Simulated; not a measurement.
# Ru2PrGe2, a composed functional: a self-consistent calculation at fixed positions

Program: an electronic-structure code (development build), plane waves with its own PAW datasets. The cell matches entry 1538019 of the Crystallography Open Database, at 1.021 times its volume per atom.

## Input

Lengths are in Å, energies in eV and positions fractional. Keys for the starting density, mixing and convergence are left out.

```yaml
crystal:
  lattice:
    - [0.0, 4.292449, 0.0]
    - [4.292449, 0.0, 0.0]
    - [2.146225, 2.146225, -5.045617]
  atoms:
    - { symbol: Ru, position: [0.75, 0.25, 0.5] }
    - { symbol: Ru, position: [0.25, 0.75, 0.5] }
    - { symbol: Pr, position: [0.0, 0.0, 0.0] }
    - { symbol: Ge, position: [0.375, 0.375, 0.25] }
    - { symbol: Ge, position: [0.625, 0.625, 0.75] }
kpoints:
  mp_grid: { grid: [5, 5, 4], shift: [0.0, 0.0, 0.5] }
magnetization:
  spin_polarized: false
scf:
  occupations: { method: fermi_dirac, width: 0.0393 }
  lower_state_search: "off"
hamiltonian:
  pseudopotentials: { kind: paw }
  xc:
    exchange: { pbe: { weight: 1.0, kappa: 0.888, mu: 0.2312 } }
    correlation: pbesol
basis:
  ecutwfc: 420
```

## Result

- Free energy: -27370.9036 eV per cell, -5474.1807 eV per atom (its zero depends on the PAW datasets)
- Energy extrapolated to zero smearing: -27370.8633 eV per cell
- Valence electrons: 73
- k-points at the start of the run: 30
- Spin: not polarised

Electrons near each atom are the smooth valence density's integral over a sphere (radii in Å: Ru 1.40, Pr 1.40, Ge 1.40). The spheres may overlap, only waves up to 11 Å⁻¹ are summed, and the values aren't ionic charges.

| Atom | Electrons |
|---|---|
| Ru 1 | 15.25 |
| Ru 2 | 15.25 |
| Pr 3 | 10.39 |
| Ge 4 | 13.41 |
| Ge 5 | 13.41 |

Long-wave Fourier components of the smooth valence density, as its integral over the cell times exp(-iG·r), in electrons:

| h k l | d, Å | Re | Im |
|---|---|---|---|
| 0 0 1 | 5.046 | -17.3 | 0.00 |
| 0 1 0 | 3.950 | -7.95 | 0.00 |
| 0 1 1 | 3.950 | -7.95 | 0.00 |
| 1 0 0 | 3.950 | -7.95 | 0.00 |
| 1 0 1 | 3.950 | -7.95 | 0.00 |
| 1 -1 0 | 3.035 | 5.57 | 0.00 |
| 1 1 1 | 3.035 | 5.57 | 0.00 |
| 0 1 2 | 2.648 | 17.2 | 0.00 |
| 0 1 -1 | 2.648 | 17.2 | 0.00 |
| 1 0 2 | 2.648 | 17.2 | 0.00 |
| 1 0 -1 | 2.648 | 17.2 | 0.00 |
| 1 1 0 | 2.601 | 21.1 | 0.00 |
| 1 -1 1 | 2.601 | 21.1 | 0.00 |
| 1 -1 -1 | 2.601 | 21.1 | 0.00 |

This state isn't known to be the ground state.
